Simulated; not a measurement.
# F10Tb2Tm4, a composed functional: a self-consistent calculation at fixed positions

Program: an electronic-structure code (development build), plane waves with its own PAW datasets. The cell is a known structure type with other elements put in, then strained and with its atoms displaced. It was generated, and needn't be a real material.

## Input

Lengths are in Å, energies in eV and positions fractional. Keys for the starting density, mixing and convergence are left out.

```yaml
crystal:
  lattice:
    - [0.026552, 5.707417, -0.011123]
    - [6.752151, -2.822516, -0.013343]
    - [0.628492, 0.014982, -6.241347]
  atoms:
    - { symbol: F, position: [0.292619, 0.42786, 0.69738] }
    - { symbol: F, position: [0.844311, 0.567953, 0.791133] }
    - { symbol: F, position: [0.716591, 0.562188, 0.305243] }
    - { symbol: F, position: [0.17433, 0.461388, 0.186168] }
    - { symbol: F, position: [0.541933, 0.794843, 0.907935] }
    - { symbol: F, position: [0.711386, 0.170284, 0.574937] }
    - { symbol: F, position: [0.455818, 0.186091, 0.079766] }
    - { symbol: F, position: [0.294419, 0.827908, 0.419245] }
    - { symbol: F, position: [0.066371, 0.990318, 0.754725] }
    - { symbol: F, position: [0.932716, 0.992267, 0.249644] }
    - { symbol: Tb, position: [0.468766, 0.479891, 0.985048] }
    - { symbol: Tb, position: [0.983716, 0.486445, 0.509885] }
    - { symbol: Tm, position: [0.663341, 0.780273, 0.563567] }
    - { symbol: Tm, position: [0.903563, 0.213601, 0.925339] }
    - { symbol: Tm, position: [0.324341, 0.199857, 0.439046] }
    - { symbol: Tm, position: [0.142062, 0.799642, 0.076137] }
kpoints:
  mp_grid: { grid: [4, 3, 3], shift: [0.0, 0.0, 0.5] }
magnetization:
  spin_polarized: false
scf:
  occupations: { method: fermi_dirac, width: 0.0334 }
hamiltonian:
  pseudopotentials: { kind: paw }
  xc: { exchange: r2scan, correlation: pbesol }
basis:
  ecutwfc: 500
```

## Result

- Free energy: -79794.6150 eV per cell, -4987.1634 eV per atom (its zero depends on the PAW datasets)
- Energy extrapolated to zero smearing: -79794.5365 eV per cell
- Valence electrons: 200
- k-points at the start of the run: 19
- Spin: not polarised

Electrons near each atom are the smooth valence density's integral over a sphere (radii in Å: F 0.96, Tb 1.40, Tm 1.40). The spheres may overlap, only waves up to 11 Å⁻¹ are summed, and the values aren't ionic charges.

| Atom | Electrons |
|---|---|
| F 1 | 6.84 |
| F 2 | 6.80 |
| F 3 | 6.78 |
| F 4 | 6.83 |
| F 5 | 6.78 |
| F 6 | 6.76 |
| F 7 | 6.78 |
| F 8 | 6.76 |
| F 9 | 6.74 |
| F 10 | 6.74 |
| Tb 11 | 17.41 |
| Tb 12 | 17.20 |
| Tm 13 | 20.97 |
| Tm 14 | 20.99 |
| Tm 15 | 20.94 |
| Tm 16 | 20.94 |

Long-wave Fourier components of the smooth valence density, as its integral over the cell times exp(-iG·r), in electrons:

| h k l | d, Å | Re | Im |
|---|---|---|---|
| 0 1 0 | 6.729 | -12.3 | -1.56 |
| 0 0 1 | 6.239 | -1.74 | 3.31 |
| 1 0 0 | 5.271 | 9.37 | -6.66 |
| 1 -1 0 | 5.238 | 14.2 | 1.20 |
| 0 1 1 | 4.830 | 1.81 | -5.37 |
| 0 1 -1 | 4.357 | -4.07 | 2.63 |
| 1 0 1 | 4.117 | -16.5 | -7.57 |
| 1 -1 -1 | 4.086 | 20.2 | 0.39 |
| 1 0 -1 | 3.942 | 31.9 | -8.75 |
| 1 -1 1 | 3.941 | -29.2 | 7.48 |
| 1 1 0 | 3.542 | -3.25 | -5.75 |
| 1 -2 0 | 3.512 | -2.99 | -1.98 |
| 0 2 0 | 3.365 | -20.8 | 3.05 |
| 1 1 1 | 3.197 | 75.7 | 3.16 |

This state isn't known to be the ground state.
